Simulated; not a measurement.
# Sr3Sb4Li4, a composed functional: a self-consistent calculation at fixed positions

Program: an electronic-structure code (development build), plane waves with its own PAW datasets. The cell is strained, with displaced atoms. It was generated, and needn't be a real material.

## Input

Lengths are in Å, energies in eV and positions fractional. Keys for the starting density, mixing and convergence are left out.

```yaml
crystal:
  lattice:
    - [-0.063482, 4.969299, 0.026894]
    - [-0.000238, 0.041333, 7.658995]
    - [8.059872, 2.360955, -3.816302]
  atoms:
    - { symbol: Sr, position: [0.499917, 0.994808, 0.997789] }
    - { symbol: Sb, position: [0.008528, 0.304229, 0.994387] }
    - { symbol: Sb, position: [0.011771, 0.680841, 0.000785] }
    - { symbol: Sb, position: [0.272116, 0.217256, 0.430562] }
    - { symbol: Sb, position: [0.717091, 0.800447, 0.58192] }
    - { symbol: Sr, position: [0.366835, 0.626732, 0.284645] }
    - { symbol: Sr, position: [0.630246, 0.37131, 0.743295] }
    - { symbol: Li, position: [0.820324, 0.390257, 0.362099] }
    - { symbol: Li, position: [0.175061, 0.006889, 0.636206] }
    - { symbol: Li, position: [0.796236, 0.01134, 0.373914] }
    - { symbol: Li, position: [0.193988, 0.645325, 0.647153] }
kpoints:
  mp_grid: { grid: [4, 3, 3], shift: [0.0, 0.0, 0.5] }
magnetization:
  spin_polarized: false
scf:
  occupations: { method: gaussian, width: 0.0157 }
  lower_state_search: "off"
hamiltonian:
  pseudopotentials: { kind: paw }
  xc: { exchange: { rpw86: 0.88, slater: 0.12 }, correlation: pbe }
basis:
  ecutwfc: 420
```

## Result

- Free energy: -37526.7170 eV per cell, -3411.5197 eV per atom (its zero depends on the PAW datasets)
- Energy extrapolated to zero smearing: -37526.7170 eV per cell
- Valence electrons: 102
- k-points at the start of the run: 19
- Spin: not polarised

Electrons near each atom are the smooth valence density's integral over a sphere (radii in Å: Sr 1.40, Sb 1.40, Li 1.40). The spheres may overlap, only waves up to 11 Å⁻¹ are summed, and the values aren't ionic charges.

| Atom | Electrons |
|---|---|
| Sr 1 | 7.99 |
| Sb 2 | 13.17 |
| Sb 3 | 13.16 |
| Sb 4 | 13.18 |
| Sb 5 | 13.21 |
| Sr 6 | 7.99 |
| Sr 7 | 7.99 |
| Li 8 | 2.58 |
| Li 9 | 2.63 |
| Li 10 | 2.59 |
| Li 11 | 2.59 |

Long-wave Fourier components of the smooth valence density, as its integral over the cell times exp(-iG·r), in electrons:

| h k l | d, Å | Re | Im |
|---|---|---|---|
| 0 0 1 | 8.089 | 2.32 | 1.92 |
| 0 1 0 | 6.923 | -4.81 | -0.58 |
| 0 1 -1 | 6.922 | -5.22 | -1.55 |
| 1 0 0 | 4.783 | 6.90 | -1.68 |
| 1 0 1 | 4.715 | 5.06 | -0.58 |
| 0 1 1 | 4.410 | -10.4 | 0.75 |
| 0 1 -2 | 4.409 | -9.60 | 1.71 |
| 1 1 0 | 4.189 | -21.2 | 0.41 |
| 1 -1 1 | 4.147 | -22.1 | -0.94 |
| 0 0 2 | 4.045 | 27.9 | 1.98 |
| 0 2 -1 | 3.829 | 17.8 | -0.42 |
| 1 1 -1 | 3.752 | 1.96 | -0.20 |
| 1 -1 0 | 3.723 | 2.17 | 2.75 |
| 1 0 -1 | 3.701 | 29.0 | -0.14 |

This state isn't known to be the ground state.
